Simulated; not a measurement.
# CAlF2H3, B3LYP5: a self-consistent calculation at fixed positions

Program: an electronic-structure code (development build), plane waves with its own PAW datasets. The system is an isolated atom, molecule or cluster in a periodic box.

## Input

Lengths are in Å, energies in eV and positions fractional. Keys for the starting density, mixing and convergence are left out.

```yaml
crystal:
  lattice:
    - [11.043627, 0.0, 0.0]
    - [0.0, 12.509063, 0.0]
    - [0.0, 0.0, 12.146777]
  atoms:
    - { symbol: C, position: [0.511543872, 0.580118313, 0.445888238] }
    - { symbol: Al, position: [0.46285591, 0.45071849, 0.520598763] }
    - { symbol: F, position: [0.44345696, 0.599705369, 0.359681146] }
    - { symbol: H, position: [0.508010134, 0.650735905, 0.502536163] }
    - { symbol: H, position: [0.60439024, 0.584054755, 0.410459115] }
    - { symbol: F, position: [0.39560976, 0.349264095, 0.445391896] }
    - { symbol: H, position: [0.496428493, 0.427359287, 0.640318854] }
kpoints:
  mp_grid: { grid: [1, 1, 1], shift: [0, 0, 0] }
magnetization:
  spin_polarized: false
scf:
  occupations: { method: fermi_dirac }
hamiltonian:
  pseudopotentials: { kind: paw }
  xc: b3lyp5
basis:
  ecutwfc: 420
```

## Result

- Free energy: -2459.3613 eV per cell, -351.3373 eV per atom (its zero depends on the PAW datasets)
- Valence electrons: 24
- k-points at the start of the run: 1
- Spin: not polarised

Electrons near each atom are the smooth valence density's integral over a sphere (radii in Å: C 1.06, Al 1.40, F 0.96, H 0.66). The spheres may overlap, only waves up to 11 Å⁻¹ are summed, and the values aren't ionic charges.

| Atom | Electrons |
|---|---|
| C 1 | 4.94 |
| Al 2 | 2.97 |
| F 3 | 6.93 |
| H 4 | 0.85 |
| H 5 | 0.86 |
| F 6 | 6.73 |
| H 7 | 0.71 |

Long-wave Fourier components of the smooth valence density, as its integral over the cell times exp(-iG·r), in electrons:

| h k l | d, Å | Re | Im |
|---|---|---|---|
| 0 1 0 | 12.509 | -17.8 | 0.22 |
| 0 0 1 | 12.147 | -19.5 | -8.49 |
| 1 0 0 | 11.044 | -21.0 | -6.43 |
| 0 1 1 | 8.714 | 16.7 | 7.11 |
| 0 1 -1 | 8.714 | 11.7 | -5.32 |
| 1 1 0 | 8.279 | 13.0 | 3.03 |
| 1 -1 0 | 8.279 | 18.5 | 5.22 |
| 1 0 1 | 8.171 | 14.1 | 12.6 |
| 1 0 -1 | 8.171 | 19.8 | -2.14 |
| 1 1 1 | 6.841 | -10.3 | -8.42 |
| 1 1 -1 | 6.841 | -9.03 | 1.96 |
| 1 -1 1 | 6.841 | -10.9 | -8.94 |
| 1 -1 -1 | 6.841 | -20.0 | 2.43 |
| 0 2 0 | 6.255 | 3.95 | -2.68 |

This state isn't known to be the ground state.
